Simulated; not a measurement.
# Li2SnAu, r2SCAN: a self-consistent calculation at fixed positions

Program: an electronic-structure code (development build), plane waves with its own PAW datasets. The cell is a known structure type with other elements put in, at an estimated volume. It was generated, and needn't be a real material.

## Input

Lengths are in Å, energies in eV and positions fractional. Keys for the starting density, mixing and convergence are left out.

```yaml
crystal:
  lattice:
    - [0.0, 3.210853, 3.210853]
    - [3.210853, 0.0, 3.210853]
    - [3.210853, 3.210853, 0.0]
  atoms:
    - { symbol: Li, position: [0.25, 0.25, 0.25] }
    - { symbol: Li, position: [0.5, 0.5, 0.5] }
    - { symbol: Sn, position: [0.0, 0.0, 0.0] }
    - { symbol: Au, position: [0.75, 0.75, 0.75] }
kpoints:
  mp_grid: { grid: [5, 5, 5], shift: [0.0, 0.0, 0.0] }
magnetization:
  spin_polarized: false
scf:
  occupations: { method: fermi_dirac }
  lower_state_search: "off"
hamiltonian:
  pseudopotentials: { kind: paw }
  xc: r2scan
basis:
  ecutwfc: 500
```

## Result

- Free energy: -19614.6602 eV per cell, -4903.6651 eV per atom (its zero depends on the PAW datasets)
- Energy extrapolated to zero smearing: -19614.6460 eV per cell
- Valence electrons: 39
- k-points at the start of the run: 10
- Spin: not polarised

Electrons near each atom are the smooth valence density's integral over a sphere (radii in Å: Li 1.40, Sn 1.40, Au 1.40). The spheres may overlap, only waves up to 11 Å⁻¹ are summed, and the values aren't ionic charges.

| Atom | Electrons |
|---|---|
| Li 1 | 2.76 |
| Li 2 | 2.77 |
| Sn 3 | 12.38 |
| Au 4 | 17.97 |

Long-wave Fourier components of the smooth valence density, as its integral over the cell times exp(-iG·r), in electrons:

| h k l | d, Å | Re | Im |
|---|---|---|---|
| 0 0 1 | 3.708 | 7.50 | 11.7 |
| 0 1 0 | 3.708 | 7.50 | 11.7 |
| 1 0 0 | 3.708 | 7.50 | 11.7 |
| 1 1 1 | 3.708 | 7.50 | -11.7 |
| 0 1 1 | 3.211 | -3.76 | 0.00 |
| 1 0 1 | 3.211 | -3.76 | 0.00 |
| 1 1 0 | 3.211 | -3.76 | 0.00 |
| 0 1 -1 | 2.270 | 17.8 | 0.00 |
| 1 0 -1 | 2.270 | 17.8 | 0.00 |
| 1 1 2 | 2.270 | 17.8 | 0.00 |
| 1 2 1 | 2.270 | 17.8 | 0.00 |
| 1 -1 0 | 2.270 | 17.8 | 0.00 |
| 2 1 1 | 2.270 | 17.8 | 0.00 |
| 0 1 2 | 1.936 | 3.51 | -5.13 |

This state isn't known to be the ground state.
